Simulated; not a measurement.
# Na4TlP2, a composed functional: a self-consistent calculation at fixed positions

Program: an electronic-structure code (development build), plane waves with its own PAW datasets. The cell is a known structure type with other elements put in, at an estimated volume, with no exact symmetry. It was generated, and needn't be a real material.

## Input

Lengths are in Å, energies in eV and positions fractional. Keys for the starting density, mixing and convergence are left out.

```yaml
crystal:
  lattice:
    - [4.94900325, -0.00074455, -0.00084838]
    - [-2.47514582, 4.28733696, 8.108e-05]
    - [-0.00100658, -2.85864454, 8.38585778]
  atoms:
    - { symbol: Na, position: [0.220286, 0.450113, 0.619733] }
    - { symbol: Na, position: [0.769003, 0.629613, 0.40763] }
    - { symbol: Tl, position: [0.948585, 0.004469, 0.987057] }
    - { symbol: P, position: [0.116777, 0.244431, 0.296732] }
    - { symbol: P, position: [0.879384, 0.816012, 0.753601] }
    - { symbol: Na, position: [0.359647, 0.79918, 0.232008] }
    - { symbol: Na, position: [0.567659, 0.095526, 0.788742] }
kpoints:
  mp_grid: { grid: [4, 5, 2], shift: [0.5, 0.0, 0.5] }
magnetization:
  spin_polarized: false
scf:
  occupations: { method: fermi_dirac, width: 0.0133 }
  lower_state_search: "off"
hamiltonian:
  pseudopotentials: { kind: paw }
  xc: { exchange: { pbe: 0.35, rpbe: 0.65 }, correlation: pbe }
basis:
  ecutwfc: 420
```

## Result

- Free energy: -18920.2736 eV per cell, -2702.8962 eV per atom (its zero depends on the PAW datasets)
- Energy extrapolated to zero smearing: -18920.2725 eV per cell
- Valence electrons: 59
- k-points at the start of the run: 20
- Spin: not polarised

Electrons near each atom are the smooth valence density's integral over a sphere (radii in Å: Na 1.40, Tl 1.40, P 1.39). The spheres may overlap, only waves up to 11 Å⁻¹ are summed, and the values aren't ionic charges.

| Atom | Electrons |
|---|---|
| Na 1 | 8.31 |
| Na 2 | 8.30 |
| Tl 3 | 11.79 |
| P 4 | 4.39 |
| P 5 | 5.22 |
| Na 6 | 8.32 |
| Na 7 | 8.40 |

Long-wave Fourier components of the smooth valence density, as its integral over the cell times exp(-iG·r), in electrons:

| h k l | d, Å | Re | Im |
|---|---|---|---|
| 0 0 1 | 8.386 | 0.26 | 1.99 |
| 0 1 -1 | 4.226 | 10.5 | -5.96 |
| 1 -1 0 | 4.226 | 5.15 | 7.33 |
| 1 0 0 | 4.224 | 4.03 | 0.38 |
| 0 0 2 | 4.193 | -7.23 | 4.62 |
| 0 1 0 | 4.058 | 6.47 | 5.43 |
| 1 -1 1 | 4.057 | -0.53 | 1.10 |
| 1 0 -1 | 4.057 | 7.81 | 3.36 |
| 0 1 -2 | 3.543 | -0.59 | -7.51 |
| 1 -1 -1 | 3.543 | 1.73 | 2.42 |
| 1 0 1 | 3.541 | 0.12 | 1.72 |
| 1 0 -2 | 3.263 | 29.4 | 7.30 |
| 0 1 1 | 3.263 | 28.1 | 0.65 |
| 1 -1 2 | 3.263 | 29.1 | 2.52 |

This state isn't known to be the ground state.
